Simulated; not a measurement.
# F6Rb2KMo, a composed functional: a self-consistent calculation at fixed positions

Program: an electronic-structure code (development build), plane waves with its own PAW datasets. The cell is a known structure type with other elements put in, at an estimated volume. It was generated, and needn't be a real material.

## Input

Lengths are in Å, energies in eV and positions fractional. Keys for the starting density, mixing and convergence are left out.

```yaml
crystal:
  lattice:
    - [0.0, 4.437344, 4.437344]
    - [4.437344, 0.0, 4.437344]
    - [4.437344, 4.437344, 0.0]
  atoms:
    - { symbol: F, position: [0.78, 0.22, 0.22] }
    - { symbol: F, position: [0.22, 0.78, 0.22] }
    - { symbol: F, position: [0.22, 0.78, 0.78] }
    - { symbol: F, position: [0.78, 0.22, 0.78] }
    - { symbol: F, position: [0.22, 0.22, 0.78] }
    - { symbol: F, position: [0.78, 0.78, 0.22] }
    - { symbol: Rb, position: [0.25, 0.25, 0.25] }
    - { symbol: Rb, position: [0.75, 0.75, 0.75] }
    - { symbol: K, position: [0.5, 0.5, 0.5] }
    - { symbol: Mo, position: [0.0, 0.0, 0.0] }
kpoints:
  mp_grid: { grid: [4, 4, 4], shift: [0.0, 0.0, 0.0] }
magnetization:
  spin_polarized: false
scf:
  occupations: { method: fermi_dirac }
  lower_state_search: "off"
hamiltonian:
  pseudopotentials: { kind: paw }
  xc: { exchange: r2scan, correlation: pbe }
basis:
  ecutwfc: 500
```

## Result

- Free energy: -17932.7039 eV per cell, -1793.2704 eV per atom (its zero depends on the PAW datasets)
- Energy extrapolated to zero smearing: -17932.5029 eV per cell
- Valence electrons: 83
- k-points at the start of the run: 8
- Spin: not polarised

Electrons near each atom are the smooth valence density's integral over a sphere (radii in Å: F 0.96, Rb 1.40, K 1.40, Mo 1.40). The spheres may overlap, only waves up to 11 Å⁻¹ are summed, and the values aren't ionic charges.

| Atom | Electrons |
|---|---|
| F 1 | 6.80 |
| F 2 | 6.80 |
| F 3 | 6.80 |
| F 4 | 6.80 |
| F 5 | 6.80 |
| F 6 | 6.80 |
| Rb 7 | 7.46 |
| Rb 8 | 7.46 |
| K 9 | 7.95 |
| Mo 10 | 13.50 |

Long-wave Fourier components of the smooth valence density, as its integral over the cell times exp(-iG·r), in electrons:

| h k l | d, Å | Re | Im |
|---|---|---|---|
| 0 0 1 | 5.124 | 11.3 | 0.00 |
| 0 1 0 | 5.124 | 11.3 | 0.00 |
| 1 0 0 | 5.124 | 11.3 | 0.00 |
| 1 1 1 | 5.124 | 11.3 | 0.00 |
| 0 1 1 | 4.437 | 18.6 | 0.00 |
| 1 0 1 | 4.437 | 18.6 | 0.00 |
| 1 1 0 | 4.437 | 18.6 | 0.00 |
| 0 1 -1 | 3.138 | 12.4 | 0.00 |
| 1 0 -1 | 3.138 | 12.4 | 0.00 |
| 1 1 2 | 3.138 | 12.4 | 0.00 |
| 1 2 1 | 3.138 | 12.4 | 0.00 |
| 1 -1 0 | 3.138 | 12.4 | 0.00 |
| 2 1 1 | 3.138 | 12.4 | 0.00 |
| 0 1 2 | 2.676 | 0.60 | 0.00 |

This state isn't known to be the ground state.
